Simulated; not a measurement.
# Ta2Se4, r2SCAN: a self-consistent calculation at fixed positions

Program: an electronic-structure code (development build), plane waves with its own PAW datasets. The cell matches entry 2310532 of the Crystallography Open Database, at 0.990 times its volume per atom.

## Input

Lengths are in Å, energies in eV and positions fractional. Keys for the starting density, mixing and convergence are left out.

```yaml
crystal:
  lattice:
    - [3.418314, 0.0, 0.0]
    - [-1.709157, 2.96035, 0.0]
    - [0.0, 0.0, 12.666698]
  atoms:
    - { symbol: Ta, position: [0.0, 0.0, 0.25] }
    - { symbol: Ta, position: [0.0, 0.0, 0.75] }
    - { symbol: Se, position: [0.3333, 0.6667, 0.118] }
    - { symbol: Se, position: [0.6666, 0.3333, 0.618] }
    - { symbol: Se, position: [0.3333, 0.6667, 0.382] }
    - { symbol: Se, position: [0.6667, 0.3334, 0.882] }
kpoints:
  mp_grid: { grid: [6, 6, 2], shift: [0.0, 0.0, 0.5] }
magnetization:
  spin_polarized: false
scf:
  occupations: { method: fermi_dirac }
  lower_state_search: "off"
hamiltonian:
  pseudopotentials: { kind: paw }
  xc: r2scan
basis:
  ecutwfc: 500
```

## Result

- Free energy: -41806.7265 eV per cell, -6967.7877 eV per atom (its zero depends on the PAW datasets)
- Energy extrapolated to zero smearing: -41806.6613 eV per cell
- Valence electrons: 90
- k-points at the start of the run: 21
- Spin: not polarised

Electrons near each atom are the smooth valence density's integral over a sphere (radii in Å: Ta 1.40, Se 1.40). The spheres may overlap, only waves up to 11 Å⁻¹ are summed, and the values aren't ionic charges.

| Atom | Electrons |
|---|---|
| Ta 1 | 11.26 |
| Ta 2 | 11.26 |
| Se 3 | 15.22 |
| Se 4 | 15.22 |
| Se 5 | 15.22 |
| Se 6 | 15.22 |

Long-wave Fourier components of the smooth valence density, as its integral over the cell times exp(-iG·r), in electrons:

| h k l | d, Å | Re | Im |
|---|---|---|---|
| 0 0 2 | 6.333 | -16.6 | 0.00 |
| 0 0 4 | 3.167 | -30.6 | 0.00 |
| 0 1 0 | 2.960 | -8.76 | 0.00 |
| 1 0 0 | 2.960 | -8.76 | 0.00 |
| 1 -1 0 | 2.960 | -8.77 | -0.01 |
| 0 1 1 | 2.883 | 24.9 | 0.00 |
| 0 1 -1 | 2.883 | -24.9 | 0.01 |
| 1 0 1 | 2.883 | -24.9 | 0.00 |
| 1 0 -1 | 2.883 | 24.9 | 0.01 |
| 1 -1 1 | 2.883 | 24.9 | 0.01 |
| 1 -1 -1 | 2.883 | -24.9 | -0.01 |
| 0 1 2 | 2.682 | -13.0 | -0.01 |
| 0 1 -2 | 2.682 | -13.0 | 0.01 |
| 1 0 2 | 2.682 | -13.0 | 0.01 |

This state isn't known to be the ground state.
